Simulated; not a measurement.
# Na4Mg2Ge2, a composed functional: a self-consistent calculation at fixed positions

Program: an electronic-structure code (development build), plane waves with its own PAW datasets. The cell is a known structure type with other elements put in, then strained and with its atoms displaced. It was generated, and needn't be a real material.

## Input

Lengths are in Å, energies in eV and positions fractional. Keys for the starting density, mixing and convergence are left out.

```yaml
crystal:
  lattice:
    - [4.987713, 0.015443, 0.068707]
    - [-2.480483, 4.244461, -0.061034]
    - [0.137384, -0.061602, 9.832606]
  atoms:
    - { symbol: Na, position: [0.286096, 0.714954, 0.616124] }
    - { symbol: Na, position: [0.632216, 0.380153, 0.076457] }
    - { symbol: Na, position: [0.347584, 0.673355, 0.937014] }
    - { symbol: Na, position: [0.70283, 0.347639, 0.437145] }
    - { symbol: Mg, position: [0.144617, 0.059724, 0.253167] }
    - { symbol: Mg, position: [0.992135, 0.007203, 0.72034] }
    - { symbol: Ge, position: [0.456151, 0.728996, 0.240103] }
    - { symbol: Ge, position: [0.668612, 0.371423, 0.769882] }
kpoints:
  mp_grid: { grid: [4, 4, 2], shift: [0.0, 0.5, 0.5] }
magnetization:
  spin_polarized: false
scf:
  occupations: { method: fermi_dirac }
  lower_state_search: "off"
hamiltonian:
  pseudopotentials: { kind: paw }
  xc: { exchange: r2scan, correlation: pbe }
basis:
  ecutwfc: 500
```

## Result

- Free energy: -18412.7817 eV per cell, -2301.5977 eV per atom (its zero depends on the PAW datasets)
- Energy extrapolated to zero smearing: -18412.7771 eV per cell
- Valence electrons: 84
- k-points at the start of the run: 16
- Spin: not polarised

Electrons near each atom are the smooth valence density's integral over a sphere (radii in Å: Na 1.40, Mg 1.40, Ge 1.40). The spheres may overlap, only waves up to 11 Å⁻¹ are summed, and the values aren't ionic charges.

| Atom | Electrons |
|---|---|
| Na 1 | 8.31 |
| Na 2 | 8.32 |
| Na 3 | 8.25 |
| Na 4 | 8.23 |
| Mg 5 | 8.79 |
| Mg 6 | 8.78 |
| Ge 7 | 12.82 |
| Ge 8 | 12.82 |

Long-wave Fourier components of the smooth valence density, as its integral over the cell times exp(-iG·r), in electrons:

| h k l | d, Å | Re | Im |
|---|---|---|---|
| 0 0 1 | 9.829 | 1.79 | 1.50 |
| 0 0 2 | 4.915 | -24.0 | -4.29 |
| 1 0 0 | 4.314 | -17.2 | 0.33 |
| 1 -1 0 | 4.289 | -4.97 | -6.44 |
| 0 1 0 | 4.252 | -8.88 | 2.50 |
| 1 0 1 | 3.976 | -15.1 | 7.81 |
| 1 -1 1 | 3.976 | 10.7 | -2.85 |
| 1 0 -1 | 3.925 | -0.81 | -9.38 |
| 0 1 -1 | 3.921 | -10.1 | 5.66 |
| 1 -1 -1 | 3.888 | -2.98 | 6.42 |
| 0 1 1 | 3.885 | -0.68 | -2.53 |
| 1 -1 2 | 3.281 | -13.8 | -2.55 |
| 0 0 3 | 3.276 | 3.60 | 0.40 |
| 1 0 2 | 3.271 | -9.17 | 1.06 |

This state isn't known to be the ground state.
